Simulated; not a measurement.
# ZnPtC6N6, r2SCAN: a self-consistent calculation at fixed positions

Program: an electronic-structure code (development build), plane waves with its own PAW datasets. The cell is strained, with displaced atoms. It was generated, and needn't be a real material.

## Input

Lengths are in Å, energies in eV and positions fractional. Keys for the starting density, mixing and convergence are left out.

```yaml
crystal:
  lattice:
    - [-0.11105042, 5.3282822, 5.09400573]
    - [5.37604043, -0.11766109, 5.1006164]
    - [5.33293678, 5.29178923, -0.07455744]
  atoms:
    - { symbol: Zn, position: [0.50560673, 0.5031318, 0.49341147] }
    - { symbol: Pt, position: [0.00060791, 0.99496726, 0.00969596] }
    - { symbol: C, position: [0.19696472, 0.19728816, 0.79689592] }
    - { symbol: C, position: [0.81060262, 0.80241238, 0.19563634] }
    - { symbol: C, position: [0.80227953, 0.19122562, 0.19741952] }
    - { symbol: C, position: [0.18733024, 0.80524983, 0.80957889] }
    - { symbol: C, position: [0.19612965, 0.7987772, 0.19632544] }
    - { symbol: C, position: [0.81121776, 0.18443229, 0.80944632] }
    - { symbol: "N", position: [0.29244154, 0.2969173, 0.7024887] }
    - { symbol: "N", position: [0.69708194, 0.70790468, 0.29328101] }
    - { symbol: "N", position: [0.70836796, 0.29343351, 0.29545247] }
    - { symbol: "N", position: [0.29691407, 0.7030488, 0.70062872] }
    - { symbol: "N", position: [0.30820036, 0.69264124, 0.30021278] }
    - { symbol: "N", position: [0.70883372, 0.2895757, 0.70661199] }
kpoints:
  mp_grid: { grid: [3, 3, 3], shift: [0.5, 0.0, 0.5] }
magnetization:
  spin_polarized: false
scf:
  occupations: { method: methfessel_paxton, width: 0.0121 }
  lower_state_search: "off"
hamiltonian:
  pseudopotentials: { kind: paw }
  xc: r2scan
basis:
  ecutwfc: 500
```

## Result

- Free energy: -19674.0470 eV per cell, -1405.2891 eV per atom (its zero depends on the PAW datasets)
- Energy extrapolated to zero smearing: -19674.0470 eV per cell
- Valence electrons: 84
- k-points at the start of the run: 14
- Spin: not polarised

Electrons near each atom are the smooth valence density's integral over a sphere (radii in Å: Zn 1.40, Pt 1.40, C 1.06, N 1.02). The spheres may overlap, only waves up to 11 Å⁻¹ are summed, and the values aren't ionic charges.

| Atom | Electrons |
|---|---|
| Zn 1 | 11.35 |
| Pt 2 | 17.59 |
| C 3 | 5.34 |
| C 4 | 5.09 |
| C 5 | 4.94 |
| C 6 | 4.66 |
| C 7 | 4.63 |
| C 8 | 4.85 |
| N 9 | 5.78 |
| N 10 | 5.60 |
| N 11 | 5.53 |
| N 12 | 5.36 |
| N 13 | 5.34 |
| N 14 | 5.47 |

Long-wave Fourier components of the smooth valence density, as its integral over the cell times exp(-iG·r), in electrons:

| h k l | d, Å | Re | Im |
|---|---|---|---|
| 0 1 0 | 6.181 | 4.07 | 0.67 |
| 1 0 0 | 6.170 | 4.09 | 0.38 |
| 0 0 1 | 6.122 | 3.81 | -1.42 |
| 1 1 1 | 6.005 | 3.90 | -0.37 |
| 0 1 1 | 5.408 | 44.0 | 0.33 |
| 1 0 1 | 5.367 | 44.0 | 0.29 |
| 1 1 0 | 5.134 | 43.1 | 0.27 |
| 1 -1 0 | 3.865 | 14.4 | 0.77 |
| 1 1 2 | 3.756 | 14.1 | -0.29 |
| 1 0 -1 | 3.748 | 13.7 | -0.22 |
| 0 1 -1 | 3.739 | 13.6 | 0.28 |
| 1 2 1 | 3.699 | 13.7 | -0.05 |
| 2 1 1 | 3.681 | 14.0 | -0.52 |
| 1 -1 -1 | 3.276 | 2.98 | 0.32 |

This state isn't known to be the ground state.
